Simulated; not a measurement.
# Ti2Sn2Er2, RPBE: a self-consistent calculation at fixed positions

Program: an electronic-structure code (development build), plane waves with its own PAW datasets. The cell is a known structure type with other elements put in, at an estimated volume. It was generated, and needn't be a real material.

## Input

Lengths are in Å, energies in eV and positions fractional. Keys for the starting density, mixing and convergence are left out.

```yaml
crystal:
  lattice:
    - [4.152838, 0.0, 0.0]
    - [0.0, 4.152838, 0.0]
    - [0.0, 0.0, 7.917673]
  atoms:
    - { symbol: Ti, position: [0.75, 0.25, 0.0] }
    - { symbol: Ti, position: [0.25, 0.75, 0.0] }
    - { symbol: Sn, position: [0.25, 0.25, 0.225] }
    - { symbol: Sn, position: [0.75, 0.75, 0.775] }
    - { symbol: Er, position: [0.25, 0.25, 0.652] }
    - { symbol: Er, position: [0.75, 0.75, 0.348] }
kpoints:
  mp_grid: { grid: [4, 4, 3], shift: [0.5, 0.5, 0.5] }
magnetization:
  spin_polarized: false
scf:
  occupations: { method: fermi_dirac }
  lower_state_search: "off"
hamiltonian:
  pseudopotentials: { kind: paw }
  xc: rpbe
basis:
  ecutwfc: 420
```

## Result

- Free energy: -41271.2195 eV per cell, -6878.5366 eV per atom (its zero depends on the PAW datasets)
- Energy extrapolated to zero smearing: -41270.5919 eV per cell
- Valence electrons: 96
- k-points at the start of the run: 6
- Spin: not polarised

Electrons near each atom are the smooth valence density's integral over a sphere (radii in Å: Ti 1.40, Sn 1.40, Er 1.40). The spheres may overlap, only waves up to 11 Å⁻¹ are summed, and the values aren't ionic charges.

| Atom | Electrons |
|---|---|
| Ti 1 | 10.95 |
| Ti 2 | 10.95 |
| Sn 3 | 12.63 |
| Sn 4 | 12.63 |
| Er 5 | 20.01 |
| Er 6 | 20.01 |

Long-wave Fourier components of the smooth valence density, as its integral over the cell times exp(-iG·r), in electrons:

| h k l | d, Å | Re | Im |
|---|---|---|---|
| 0 0 1 | 7.918 | 2.57 | 0.00 |
| 0 0 2 | 3.959 | -12.9 | 0.00 |
| 0 1 1 | 3.678 | 7.73 | 0.00 |
| 0 1 -1 | 3.678 | -7.73 | 0.00 |
| 1 0 1 | 3.678 | 7.73 | 0.00 |
| 1 0 -1 | 3.678 | -7.73 | 0.00 |
| 1 1 0 | 2.937 | -30.6 | 0.00 |
| 1 -1 0 | 2.937 | 30.6 | 0.00 |
| 0 1 2 | 2.865 | -31.3 | 0.00 |
| 0 1 -2 | 2.865 | 31.3 | 0.00 |
| 1 0 2 | 2.865 | -31.3 | 0.00 |
| 1 0 -2 | 2.865 | 31.3 | 0.00 |
| 1 1 1 | 2.753 | 27.0 | 0.00 |
| 1 1 -1 | 2.753 | 27.0 | 0.00 |

This state isn't known to be the ground state.
